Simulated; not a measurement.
# Ni2Ge2O8, a composed functional: a self-consistent calculation at fixed positions

Program: an electronic-structure code (development build), plane waves with its own PAW datasets. The cell is a known structure type with other elements put in, at an estimated volume. It was generated, and needn't be a real material.

## Input

Lengths are in Å, energies in eV and positions fractional. Keys for the starting density, mixing and convergence are left out.

```yaml
crystal:
  lattice:
    - [0.0, 4.59048082, 0.0]
    - [4.59048082, 0.0, 0.0]
    - [2.29524041, 2.29524041, -5.16886026]
  atoms:
    - { symbol: Ni, position: [0.5, 0.5, 0.0] }
    - { symbol: Ni, position: [0.25, 0.75, 0.5] }
    - { symbol: Ge, position: [0.0, 0.0, 0.0] }
    - { symbol: Ge, position: [0.75, 0.25, 0.5] }
    - { symbol: O, position: [0.24, 0.34, 0.82] }
    - { symbol: O, position: [0.09, 0.19, 0.32] }
    - { symbol: O, position: [0.94, 0.84, 0.82] }
    - { symbol: O, position: [0.59, 0.49, 0.32] }
    - { symbol: O, position: [0.51, 0.91, 0.68] }
    - { symbol: O, position: [0.66, 0.06, 0.18] }
    - { symbol: O, position: [0.81, 0.41, 0.68] }
    - { symbol: O, position: [0.16, 0.76, 0.18] }
kpoints:
  mp_grid: { grid: [4, 4, 4], shift: [0.0, 0.0, 0.0] }
magnetization:
  spin_polarized: false
scf:
  occupations: { method: fermi_dirac }
  lower_state_search: "off"
hamiltonian:
  pseudopotentials: { kind: paw }
  xc: { exchange: slater, correlation: lyp }
basis:
  ecutwfc: 420
```

## Result

- Free energy: -24217.1952 eV per cell, -2018.0996 eV per atom (its zero depends on the PAW datasets)
- Energy extrapolated to zero smearing: -24216.9703 eV per cell
- Valence electrons: 112
- k-points at the start of the run: 14
- Spin: not polarised

Electrons near each atom are the smooth valence density's integral over a sphere (radii in Å: Ni 1.38, Ge 1.40, O 0.95). The spheres may overlap, only waves up to 11 Å⁻¹ are summed, and the values aren't ionic charges.

| Atom | Electrons |
|---|---|
| Ni 1 | 17.35 |
| Ni 2 | 17.35 |
| Ge 3 | 16.77 |
| Ge 4 | 16.77 |
| O 5 | 5.73 |
| O 6 | 5.73 |
| O 7 | 5.73 |
| O 8 | 5.73 |
| O 9 | 5.73 |
| O 10 | 5.73 |
| O 11 | 5.73 |
| O 12 | 5.73 |

Long-wave Fourier components of the smooth valence density, as its integral over the cell times exp(-iG·r), in electrons:

| h k l | d, Å | Re | Im |
|---|---|---|---|
| 0 1 0 | 4.195 | -2.22 | 2.22 |
| 0 1 1 | 4.195 | -2.22 | -2.22 |
| 1 0 0 | 4.195 | -2.22 | -2.22 |
| 1 0 1 | 4.195 | -2.22 | 2.22 |
| 0 1 2 | 2.756 | 0.52 | -0.52 |
| 0 1 -1 | 2.756 | 0.52 | 0.52 |
| 1 0 2 | 2.756 | 0.52 | 0.52 |
| 1 0 -1 | 2.756 | 0.52 | -0.52 |
| 1 1 0 | 2.749 | 43.7 | 0.00 |
| 1 1 2 | 2.749 | 43.7 | 0.00 |
| 1 -1 1 | 2.749 | 43.7 | 0.00 |
| 1 -1 -1 | 2.749 | 43.7 | 0.00 |
| 0 0 2 | 2.584 | 22.2 | 0.00 |
| 0 2 1 | 2.295 | 20.9 | 0.00 |

This state isn't known to be the ground state.
